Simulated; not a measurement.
# Mo4Li4S8, a composed functional: a self-consistent calculation at fixed positions

Program: an electronic-structure code (development build), plane waves with its own PAW datasets. The cell matches entry 1531962 of the Crystallography Open Database, at 0.986 times its volume per atom.

## Input

Lengths are in Å, energies in eV and positions fractional. Keys for the starting density, mixing and convergence are left out.

```yaml
crystal:
  lattice:
    - [3.747115, 5.501988, 0.0]
    - [-3.184263, 5.501988, 0.0]
    - [0.100979, 0.234072, 6.216389]
  atoms:
    - { symbol: Mo, position: [0.506, 0.2282, 0.5138] }
    - { symbol: Mo, position: [0.494, 0.7718, 0.4862] }
    - { symbol: Li, position: [0.03, 0.7181, 0.013] }
    - { symbol: Li, position: [0.97, 0.2819, 0.987] }
    - { symbol: Mo, position: [0.9187, 0.8064, 0.4977] }
    - { symbol: Mo, position: [0.0813, 0.1936, 0.5023] }
    - { symbol: S, position: [0.1033, 0.4336, 0.7569] }
    - { symbol: S, position: [0.8967, 0.5664, 0.2431] }
    - { symbol: S, position: [0.6638, 0.899, 0.7863] }
    - { symbol: S, position: [0.3362, 0.101, 0.2137] }
    - { symbol: S, position: [0.1349, 0.8809, 0.771] }
    - { symbol: S, position: [0.8651, 0.1191, 0.229] }
    - { symbol: S, position: [0.6979, 0.3757, 0.7441] }
    - { symbol: S, position: [0.3021, 0.6243, 0.2559] }
    - { symbol: Li, position: [0.537, 0.1986, 0.009] }
    - { symbol: Li, position: [0.463, 0.8014, 0.991] }
kpoints:
  mp_grid: { grid: [3, 3, 3], shift: [0.0, 0.0, 0.5] }
magnetization:
  spin_polarized: false
scf:
  occupations: { method: methfessel_paxton, width: 0.1036 }
  lower_state_search: "off"
hamiltonian:
  pseudopotentials: { kind: paw }
  xc: { exchange: { rpw86: 0.53, slater: 0.47 }, correlation: lda }
basis:
  ecutwfc: 420
```

## Result

- Free energy: -27853.6648 eV per cell, -1740.8540 eV per atom (its zero depends on the PAW datasets)
- Energy extrapolated to zero smearing: -27853.6655 eV per cell
- Valence electrons: 116
- k-points at the start of the run: 14
- Spin: not polarised

Electrons near each atom are the smooth valence density's integral over a sphere (radii in Å: Mo 1.40, Li 1.40, S 1.32). The spheres may overlap, only waves up to 11 Å⁻¹ are summed, and the values aren't ionic charges.

| Atom | Electrons |
|---|---|
| Mo 1 | 12.55 |
| Mo 2 | 12.55 |
| Li 3 | 3.82 |
| Li 4 | 3.82 |
| Mo 5 | 12.87 |
| Mo 6 | 12.87 |
| S 7 | 5.59 |
| S 8 | 5.59 |
| S 9 | 5.67 |
| S 10 | 5.67 |
| S 11 | 5.54 |
| S 12 | 5.54 |
| S 13 | 5.48 |
| S 14 | 5.48 |
| Li 15 | 3.38 |
| Li 16 | 3.38 |

Long-wave Fourier components of the smooth valence density, as the integral over the cell of the density times exp(-iG·r), in electrons:

| h k l | d, Å | Re | Im |
|---|---|---|---|
| 0 0 1 | 6.216 | -33.9 | 0.00 |
| 1 0 0 | 5.996 | 3.13 | 0.00 |
| 0 1 0 | 5.729 | 11.1 | 0.00 |
| 1 1 0 | 5.498 | -6.43 | 0.00 |
| 1 0 1 | 4.388 | -0.70 | 0.00 |
| 1 0 -1 | 4.246 | 6.12 | 0.00 |
| 0 1 1 | 4.229 | -6.21 | 0.00 |
| 1 1 1 | 4.197 | 2.26 | 0.00 |
| 0 1 -1 | 4.197 | -8.32 | 0.00 |
| 1 1 -1 | 4.044 | 4.70 | 0.00 |
| 1 -1 0 | 3.461 | 0.96 | 0.00 |
| 2 1 0 | 3.309 | -7.86 | 0.00 |
| 1 2 0 | 3.174 | -1.32 | 0.00 |
| 0 0 2 | 3.108 | 17.4 | 0.00 |

This state isn't known to be the ground state.
